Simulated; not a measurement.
# Ir2Fe2O6, PBE +U: a self-consistent calculation at fixed positions

Program: an electronic-structure code (development build), plane waves with its own PAW datasets. The cell is a known structure type with other elements put in, at an estimated volume. It was generated, and needn't be a real material.

## Input

Lengths are in Å, energies in eV and positions fractional. Keys for the starting density, mixing and convergence are left out.

```yaml
crystal:
  lattice:
    - [3.48217926, 3.48217926, 0.0]
    - [0.0, 3.48217926, 3.56747873]
    - [3.48217926, 0.0, 3.56747873]
  atoms:
    - { symbol: Ir, position: [0.0, 0.0, 0.0], spin: 1.0 }
    - { symbol: Ir, position: [0.5, 0.5, 0.5], spin: 1.0 }
    - { symbol: Fe, position: [0.2375, 0.2625, 0.2625], spin: 4.0 }
    - { symbol: Fe, position: [0.7375, 0.7625, 0.7625], spin: 4.0 }
    - { symbol: O, position: [0.464, 0.036, 0.036] }
    - { symbol: O, position: [0.964, 0.536, 0.536] }
    - { symbol: O, position: [0.464, 0.536, 0.036] }
    - { symbol: O, position: [0.964, 0.036, 0.536] }
    - { symbol: O, position: [0.464, 0.036, 0.536] }
    - { symbol: O, position: [0.964, 0.536, 0.036] }
kpoints:
  mp_grid: { grid: [5, 5, 5], shift: [0.0, 0.0, 0.0] }
magnetization:
  spin_polarized: true
scf:
  occupations: { method: fermi_dirac }
hamiltonian:
  pseudopotentials: { kind: paw }
  xc: pbe
  hubbard:
    projectors: all-electron-ortho-atomic
    sites: [{ species: Fe, l: d, u_eff: 4.05 }]
basis:
  ecutwfc: 420
```

## Result

- Free energy: -36210.7134 eV per cell, -3621.0713 eV per atom (its zero depends on the PAW datasets)
- Energy extrapolated to zero smearing: -36210.5542 eV per cell
- Valence electrons: 102
- k-points at the start of the run: 63 (the crystal's symmetry wasn't imposed)
- Spin: collinear
- Total spin moment of the cell: about 0.9 μB

Electrons near each atom are the smooth valence density's integral over a sphere (radii in Å: Ir 1.40, Fe 1.40, O 0.95). The spheres may overlap, only waves up to 11 Å⁻¹ are summed, and the values aren't ionic charges. The spin moments are the program's own, from other spheres that don't overlap.

| Atom | Electrons | Spin moment, μB |
|---|---|---|
| Ir 1 | 15.58 | -0.36 |
| Ir 2 | 15.58 | -0.36 |
| Fe 3 | 19.34 | 0.76 |
| Fe 4 | 19.34 | 0.76 |
| O 5 | 5.83 | 0.02 |
| O 6 | 5.83 | 0.02 |
| O 7 | 5.82 | -0.03 |
| O 8 | 5.82 | -0.03 |
| O 9 | 5.82 | -0.03 |
| O 10 | 5.82 | -0.03 |

Long-wave Fourier components of the smooth valence density, as its integral over the cell times exp(-iG·r), in electrons:

| h k l | d, Å | Re | Im |
|---|---|---|---|
| 0 1 1 | 3.567 | -10.3 | 8.05 |
| 1 0 1 | 3.482 | -11.5 | 0.00 |
| 1 1 0 | 3.482 | -11.5 | 0.00 |
| 1 0 -1 | 2.492 | 29.2 | -0.29 |
| 1 1 2 | 2.492 | 29.2 | 0.29 |
| 1 2 1 | 2.492 | 29.2 | 0.29 |
| 1 -1 0 | 2.492 | 29.2 | -0.29 |
| 0 1 -1 | 2.462 | 28.2 | 0.00 |
| 2 1 1 | 2.462 | 28.2 | 0.00 |
| 1 0 2 | 2.104 | -0.01 | -0.08 |
| 1 1 -1 | 2.104 | 0.01 | -0.08 |
| 1 2 0 | 2.104 | 0.01 | 0.08 |
| 2 1 2 | 2.104 | 0.01 | 0.08 |
| 2 2 1 | 2.104 | -0.01 | -0.08 |

This state isn't known to be the ground state.
